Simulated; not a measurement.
# CFH3, PBE: a self-consistent calculation at fixed positions

Program: an electronic-structure code (development build), plane waves with its own PAW datasets. The system is an isolated atom, molecule or cluster in a periodic box.

## Input

Lengths are in Å, energies in eV and positions fractional. Keys for the starting density, mixing and convergence are left out.

```yaml
crystal:
  lattice:
    - [13.116898, 0.0, 0.0]
    - [0.0, 13.250756, 0.0]
    - [0.0, 0.0, 12.953731]
  atoms:
    - { symbol: C, position: [0.514181692, 0.49038827, 0.505467226] }
    - { symbol: F, position: [0.520925611, 0.569744466, 0.549690257] }
    - { symbol: H, position: [0.434646305, 0.476000614, 0.481665695] }
    - { symbol: H, position: [0.531041778, 0.430255534, 0.55987884] }
    - { symbol: H, position: [0.565353695, 0.473233435, 0.44012116] }
kpoints:
  mp_grid: { grid: [1, 1, 1], shift: [0.0, 0.0, 0.0] }
magnetization:
  spin_polarized: false
scf:
  occupations: { method: gaussian, width: 0.0288 }
  lower_state_search: "off"
hamiltonian:
  pseudopotentials: { kind: paw }
  xc: pbe
basis:
  ecutwfc: 420
```

## Result

- Free energy: -1105.9957 eV per cell, -221.1991 eV per atom (its zero depends on the PAW datasets)
- Energy extrapolated to zero smearing: -1105.9957 eV per cell
- Valence electrons: 14
- k-points at the start of the run: 1
- Spin: not polarised

Electrons near each atom are the smooth valence density's integral over a sphere (radii in Å: C 1.06, F 0.96, H 0.66). The spheres may overlap, only waves up to 11 Å⁻¹ are summed, and the values aren't ionic charges.

| Atom | Electrons |
|---|---|
| C 1 | 5.67 |
| F 2 | 7.06 |
| H 3 | 0.88 |
| H 4 | 0.91 |
| H 5 | 0.87 |

Long-wave Fourier components of the smooth valence density, as its integral over the cell times exp(-iG·r), in electrons:

| h k l | d, Å | Re | Im |
|---|---|---|---|
| 0 1 0 | 13.251 | -12.9 | 2.03 |
| 1 0 0 | 13.117 | -13.5 | 1.44 |
| 0 0 1 | 12.954 | -13.2 | 2.17 |
| 1 1 0 | 9.322 | 12.1 | -3.32 |
| 1 -1 0 | 9.322 | 12.7 | 0.71 |
| 0 1 1 | 9.263 | 11.4 | -3.81 |
| 0 1 -1 | 9.263 | 13.0 | 0.01 |
| 1 0 1 | 9.217 | 12.4 | -3.48 |
| 1 0 -1 | 9.217 | 13.0 | 0.82 |
| 1 1 1 | 7.566 | -10.4 | 4.88 |
| 1 1 -1 | 7.566 | -12.5 | 1.31 |
| 1 -1 1 | 7.566 | -12.6 | 1.32 |
| 1 -1 -1 | 7.566 | -11.4 | -2.67 |
| 0 2 0 | 6.625 | 10.0 | -3.45 |

This state isn't known to be the ground state.
